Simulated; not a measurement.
# N2CCl2Sr2, PBE: a self-consistent calculation at fixed positions

Program: an electronic-structure code (development build), plane waves with its own PAW datasets. The cell matches entry 1534564 of the Crystallography Open Database, at 0.974 times its volume per atom.

## Input

Lengths are in Å, energies in eV and positions fractional. Keys for the starting density, mixing and convergence are left out.

```yaml
crystal:
  lattice:
    - [0.0, 4.213088, 0.0]
    - [4.768565, -2.106544, 0.0]
    - [0.980028, 0.0, -7.118332]
  atoms:
    - { symbol: "N", position: [0.1156, 0.2312, 0.5542] }
    - { symbol: "N", position: [0.8844, 0.7688, 0.4458] }
    - { symbol: C, position: [0.0, 0.0, 0.5] }
    - { symbol: Cl, position: [0.37041, 0.74082, 0.85173] }
    - { symbol: Cl, position: [0.62959, 0.25918, 0.14827] }
    - { symbol: Sr, position: [0.31766, 0.63532, 0.27079] }
    - { symbol: Sr, position: [0.68234, 0.36468, 0.72921] }
kpoints:
  mp_grid: { grid: [5, 4, 3], shift: [0.0, 0.0, 0.5] }
magnetization:
  spin_polarized: false
scf:
  occupations: { method: fermi_dirac }
  lower_state_search: "off"
hamiltonian:
  pseudopotentials: { kind: paw }
  xc: pbe
basis:
  ecutwfc: 420
```

## Result

- Free energy: -10277.3811 eV per cell, -1468.1973 eV per atom (its zero depends on the PAW datasets)
- Energy extrapolated to zero smearing: -10277.3811 eV per cell
- Valence electrons: 48
- k-points at the start of the run: 31
- Spin: not polarised

Electrons near each atom are the smooth valence density's integral over a sphere (radii in Å: N 1.02, C 1.06, Cl 1.28, Sr 1.40). The spheres may overlap, only waves up to 11 Å⁻¹ are summed, and the values aren't ionic charges.

| Atom | Electrons |
|---|---|
| N 1 | 5.38 |
| N 2 | 5.38 |
| C 3 | 5.34 |
| Cl 4 | 6.27 |
| Cl 5 | 6.27 |
| Sr 6 | 8.05 |
| Sr 7 | 8.05 |

Long-wave Fourier components of the smooth valence density, as the integral over the cell of the density times exp(-iG·r), in electrons:

| h k l | d, Å | Re | Im |
|---|---|---|---|
| 0 0 1 | 7.118 | -7.25 | 0.00 |
| 0 1 0 | 4.724 | -5.73 | 0.00 |
| 0 1 1 | 4.210 | 1.30 | 0.00 |
| 1 0 0 | 3.848 | -2.53 | 0.00 |
| 1 -1 0 | 3.848 | -2.53 | 0.00 |
| 0 1 -1 | 3.710 | -6.72 | 0.00 |
| 0 0 2 | 3.559 | -4.62 | 0.00 |
| 1 0 1 | 3.466 | -14.0 | 0.00 |
| 1 -1 -1 | 3.466 | -14.0 | 0.00 |
| 1 0 -1 | 3.309 | -7.52 | 0.00 |
| 1 -1 1 | 3.309 | -7.52 | 0.00 |
| 0 1 2 | 3.050 | -4.42 | 0.00 |
| 1 0 2 | 2.688 | 13.3 | 0.00 |
| 1 -1 -2 | 2.688 | 13.3 | 0.00 |

This state isn't known to be the ground state.
